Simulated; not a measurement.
# GdAgCs2Br6, PBE +U: a self-consistent calculation at fixed positions

Program: an electronic-structure code (development build), plane waves with its own PAW datasets. The cell is a known structure type with other elements put in, at an estimated volume. It was generated, and needn't be a real material.

## Input

Lengths are in Å, energies in eV and positions fractional. Keys for the starting density, mixing and convergence are left out.

```yaml
crystal:
  lattice:
    - [0.0, 5.69625817, 5.69625817]
    - [5.69625817, 0.0, 5.69625817]
    - [5.69625817, 5.69625817, 0.0]
  atoms:
    - { symbol: Gd, position: [0.0, 0.0, 0.0], spin: 7.0 }
    - { symbol: Ag, position: [0.5, 0.5, 0.5] }
    - { symbol: Cs, position: [0.25, 0.25, 0.25] }
    - { symbol: Cs, position: [0.75, 0.75, 0.75] }
    - { symbol: Br, position: [0.754553069, 0.245446931, 0.245446931] }
    - { symbol: Br, position: [0.245446931, 0.754553069, 0.754553069] }
    - { symbol: Br, position: [0.245446931, 0.754553069, 0.245446931] }
    - { symbol: Br, position: [0.754553069, 0.245446931, 0.754553069] }
    - { symbol: Br, position: [0.245446931, 0.245446931, 0.754553069] }
    - { symbol: Br, position: [0.754553069, 0.754553069, 0.245446931] }
kpoints:
  mp_grid: { grid: [3, 3, 3], shift: [0.0, 0.0, 0.0] }
magnetization:
  spin_polarized: true
scf:
  occupations: { method: fermi_dirac, width: 0.0106 }
hamiltonian:
  pseudopotentials: { kind: paw }
  xc: pbe
  hubbard:
    projectors: all-electron-ortho-atomic
    sites: [{ species: Gd, l: f, u_eff: 5.39 }]
basis:
  ecutwfc: 420
```

## Result

- Free energy: -44979.0840 eV per cell, -4497.9084 eV per atom (its zero depends on the PAW datasets)
- Energy extrapolated to zero smearing: -44979.0840 eV per cell
- Valence electrons: 97
- k-points at the start of the run: 4
- Spin: collinear
- Total spin moment of the cell: about 7.0 μB

Electrons near each atom are the smooth valence density's integral over a sphere (radii in Å: Gd 1.40, Ag 1.40, Cs 1.40, Br 1.40). The spheres may overlap, only waves up to 11 Å⁻¹ are summed, and the values aren't ionic charges. The spin moments are the program's own, from other spheres that don't overlap.

| Atom | Electrons | Spin moment, μB |
|---|---|---|
| Gd 1 | 15.64 | 6.98 |
| Ag 2 | 17.83 | -0.01 |
| Cs 3 | 6.67 | 0.00 |
| Cs 4 | 6.67 | 0.00 |
| Br 5 | 6.11 | -0.01 |
| Br 6 | 6.11 | -0.01 |
| Br 7 | 6.11 | -0.01 |
| Br 8 | 6.11 | -0.01 |
| Br 9 | 6.11 | -0.01 |
| Br 10 | 6.11 | -0.01 |

Eigenvalues of the Hubbard occupation matrices (spin up; spin down):

- Gd 1 4f: 1.00 1.00 1.00 1.00 1.00 1.00 1.00; 0.00 0.00 0.00 0.00 0.01 0.01 0.01

Long-wave Fourier components of the smooth valence density, as its integral over the cell times exp(-iG·r), in electrons:

| h k l | d, Å | Re | Im |
|---|---|---|---|
| 0 0 1 | 6.577 | -0.74 | 0.00 |
| 0 1 0 | 6.577 | -0.74 | 0.00 |
| 1 0 0 | 6.577 | -0.74 | 0.00 |
| 1 1 1 | 6.577 | -0.74 | 0.00 |
| 0 1 1 | 5.696 | 30.0 | 0.00 |
| 1 0 1 | 5.696 | 30.0 | 0.00 |
| 1 1 0 | 5.696 | 30.0 | 0.00 |
| 0 1 -1 | 4.028 | 28.2 | 0.00 |
| 1 0 -1 | 4.028 | 28.2 | 0.00 |
| 1 1 2 | 4.028 | 28.2 | 0.00 |
| 1 2 1 | 4.028 | 28.2 | 0.00 |
| 1 -1 0 | 4.028 | 28.2 | 0.00 |
| 2 1 1 | 4.028 | 28.2 | 0.00 |
| 1 1 -1 | 3.435 | -2.53 | 0.00 |

This state isn't known to be the ground state.
